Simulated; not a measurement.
# Nb6Ga2, r2SCAN: a self-consistent calculation at fixed positions

Program: an electronic-structure code (development build), plane waves with its own PAW datasets. The cell is strained, with displaced atoms. It was generated, and needn't be a real material.

## Input

Lengths are in Å, energies in eV and positions fractional. Keys for the starting density, mixing and convergence are left out.

```yaml
crystal:
  lattice:
    - [5.29613, 0.003401, -0.007176]
    - [0.003401, 5.293801, -0.006898]
    - [-0.007176, -0.006898, 5.266359]
  atoms:
    - { symbol: Nb, position: [0.254283, 0.98585, 0.478784] }
    - { symbol: Nb, position: [0.505625, 0.766126, 0.982364] }
    - { symbol: Nb, position: [0.736192, 0.013508, 0.50453] }
    - { symbol: Nb, position: [0.527513, 0.251029, 0.0053] }
    - { symbol: Nb, position: [0.006588, 0.499476, 0.75063] }
    - { symbol: Nb, position: [0.000184, 0.509572, 0.246125] }
    - { symbol: Ga, position: [0.98962, 0.997051, 0.959276] }
    - { symbol: Ga, position: [0.488152, 0.500759, 0.527064] }
kpoints:
  mp_grid: { grid: [4, 4, 4], shift: [0.5, 0.5, 0.5] }
magnetization:
  spin_polarized: false
scf:
  occupations: { method: fermi_dirac, width: 0.0637 }
  lower_state_search: "off"
hamiltonian:
  pseudopotentials: { kind: paw }
  xc: r2scan
basis:
  ecutwfc: 500
```

## Result

- Free energy: -34963.6327 eV per cell, -4370.4541 eV per atom (its zero depends on the PAW datasets)
- Energy extrapolated to zero smearing: -34963.5683 eV per cell
- Valence electrons: 104
- k-points at the start of the run: 32
- Spin: not polarised

Electrons near each atom are the smooth valence density's integral over a sphere (radii in Å: Nb 1.40, Ga 1.40). The spheres may overlap, only waves up to 11 Å⁻¹ are summed, and the values aren't ionic charges.

| Atom | Electrons |
|---|---|
| Nb 1 | 11.34 |
| Nb 2 | 11.36 |
| Nb 3 | 11.38 |
| Nb 4 | 11.37 |
| Nb 5 | 11.35 |
| Nb 6 | 11.32 |
| Ga 7 | 12.26 |
| Ga 8 | 12.25 |

Long-wave Fourier components of the smooth valence density, as its integral over the cell times exp(-iG·r), in electrons:

| h k l | d, Å | Re | Im |
|---|---|---|---|
| 1 0 0 | 5.296 | -1.04 | 1.59 |
| 0 1 0 | 5.294 | 0.94 | 0.85 |
| 0 0 1 | 5.266 | 0.12 | 4.55 |
| 1 1 0 | 3.747 | 4.35 | 2.37 |
| 1 -1 0 | 3.742 | -0.92 | 1.20 |
| 1 0 -1 | 3.739 | 5.45 | 2.89 |
| 0 1 -1 | 3.738 | 4.37 | -0.03 |
| 1 0 1 | 3.729 | 3.35 | 3.31 |
| 0 1 1 | 3.729 | 3.15 | 0.08 |
| 1 1 -1 | 3.058 | -0.22 | -3.64 |
| 1 -1 -1 | 3.050 | 3.10 | -4.23 |
| 1 -1 1 | 3.050 | -3.04 | 3.68 |
| 1 1 1 | 3.047 | -0.77 | 3.72 |
| 2 0 0 | 2.648 | 28.2 | -1.22 |

This state isn't known to be the ground state.
